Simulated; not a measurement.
# Y2Ag2O3, r2SCAN: a self-consistent calculation at fixed positions

Program: an electronic-structure code (development build), plane waves with its own PAW datasets. The cell is a crystal's, with a point defect. It was generated, and needn't be a real material.

## Input

Lengths are in Å, energies in eV and positions fractional. Keys for the starting density, mixing and convergence are left out.

```yaml
crystal:
  lattice:
    - [3.532426, -0.000676, 0.008155]
    - [-1.766799, 3.074352, 0.022875]
    - [0.028844, 0.110082, 12.295615]
  atoms:
    - { symbol: "Y", position: [0.997718, 0.007186, 0.993458] }
    - { symbol: "Y", position: [0.062906, 0.990732, 0.501699] }
    - { symbol: Ag, position: [0.356796, 0.71482, 0.26138] }
    - { symbol: Ag, position: [0.623067, 0.314981, 0.734116] }
    - { symbol: O, position: [0.371289, 0.647053, 0.093589] }
    - { symbol: O, position: [0.718933, 0.467151, 0.585994] }
    - { symbol: O, position: [0.277522, 0.624784, 0.433021] }
kpoints:
  mp_grid: { grid: [6, 6, 2], shift: [0.5, 0.5, 0.0] }
magnetization:
  spin_polarized: false
scf:
  occupations: { method: fermi_dirac }
  lower_state_search: "off"
hamiltonian:
  pseudopotentials: { kind: paw }
  xc: r2scan
basis:
  ecutwfc: 500
```

## Result

- Free energy: -24636.8704 eV per cell, -3519.5529 eV per atom (its zero depends on the PAW datasets)
- Energy extrapolated to zero smearing: -24636.8480 eV per cell
- Valence electrons: 78
- k-points at the start of the run: 36
- Spin: not polarised

Electrons near each atom are the smooth valence density's integral over a sphere (radii in Å: Y 1.40, Ag 1.40, O 0.95). The spheres may overlap, only waves up to 11 Å⁻¹ are summed, and the values aren't ionic charges.

| Atom | Electrons |
|---|---|
| Y 1 | 8.75 |
| Y 2 | 9.52 |
| Ag 3 | 18.04 |
| Ag 4 | 18.22 |
| O 5 | 5.67 |
| O 6 | 5.89 |
| O 7 | 5.80 |

Long-wave Fourier components of the smooth valence density, as its integral over the cell times exp(-iG·r), in electrons:

| h k l | d, Å | Re | Im |
|---|---|---|---|
| 0 0 1 | 12.294 | -8.77 | -2.09 |
| 0 0 2 | 6.147 | -7.38 | -6.34 |
| 0 0 3 | 4.098 | 4.96 | -3.48 |
| 0 1 0 | 3.074 | -7.87 | 6.73 |
| 0 0 4 | 3.074 | 28.7 | -0.60 |
| 1 -1 0 | 3.063 | -5.96 | -0.44 |
| 1 0 0 | 3.062 | -11.8 | -6.37 |
| 0 1 1 | 2.994 | 32.7 | -0.93 |
| 1 0 1 | 2.980 | -23.9 | 0.23 |
| 1 -1 -1 | 2.976 | -24.6 | 2.15 |
| 0 1 -1 | 2.970 | -22.3 | 1.94 |
| 1 -1 1 | 2.969 | 30.9 | 12.3 |
| 1 0 -1 | 2.962 | 24.9 | -1.09 |
| 0 1 2 | 2.769 | 8.09 | 6.80 |

This state isn't known to be the ground state.
